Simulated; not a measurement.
# ZrB2, PBE: a self-consistent calculation at fixed positions

Program: an electronic-structure code (development build), plane waves with its own PAW datasets. The cell is strained, with displaced atoms. It was generated, and needn't be a real material.

## Input

Lengths are in Å, energies in eV and positions fractional. Keys for the starting density, mixing and convergence are left out.

```yaml
crystal:
  lattice:
    - [1.559055, 2.705529, 0.013765]
    - [-1.501691, 2.67241, 0.001677]
    - [0.013444, 0.009915, 3.441874]
  atoms:
    - { symbol: Zr, position: [0.979571, 0.004009, 0.987339] }
    - { symbol: B, position: [0.360627, 0.287642, 0.50962] }
    - { symbol: B, position: [0.662228, 0.679745, 0.536478] }
kpoints:
  mp_grid: { grid: [7, 7, 5], shift: [0.0, 0.0, 0.5] }
magnetization:
  spin_polarized: false
scf:
  occupations: { method: fermi_dirac, width: 0.0179 }
  lower_state_search: "off"
hamiltonian:
  pseudopotentials: { kind: paw }
  xc: pbe
basis:
  ecutwfc: 420
```

## Result

- Free energy: -4498.0878 eV per cell, -1499.3626 eV per atom (its zero depends on the PAW datasets)
- Energy extrapolated to zero smearing: -4498.0876 eV per cell
- Valence electrons: 18
- k-points at the start of the run: 123
- Spin: not polarised

Electrons near each atom are the smooth valence density's integral over a sphere (radii in Å: Zr 1.40, B 1.15). The spheres may overlap, only waves up to 11 Å⁻¹ are summed, and the values aren't ionic charges.

| Atom | Electrons |
|---|---|
| Zr 1 | 10.63 |
| B 2 | 3.47 |
| B 3 | 3.49 |

Long-wave Fourier components of the smooth valence density, as its integral over the cell times exp(-iG·r), in electrons:

| h k l | d, Å | Re | Im |
|---|---|---|---|
| 0 0 1 | 3.442 | 3.57 | 1.09 |
| 1 1 0 | 2.688 | 3.74 | 0.49 |
| 1 0 0 | 2.684 | 3.69 | 0.78 |
| 0 1 0 | 2.635 | 4.28 | -0.21 |
| 1 0 1 | 2.127 | 4.17 | 0.56 |
| 1 1 1 | 2.124 | 4.38 | 0.53 |
| 1 1 -1 | 2.113 | 4.18 | 0.21 |
| 1 0 -1 | 2.107 | 4.38 | 0.24 |
| 0 1 -1 | 2.096 | 3.91 | -0.22 |
| 0 1 1 | 2.088 | 3.68 | 0.16 |
| 0 0 2 | 1.721 | 2.63 | 0.17 |
| 2 1 0 | 1.561 | 1.80 | 0.35 |
| 1 2 0 | 1.532 | 1.61 | 0.13 |
| 1 -1 0 | 1.530 | 1.58 | 0.20 |

This state isn't known to be the ground state.
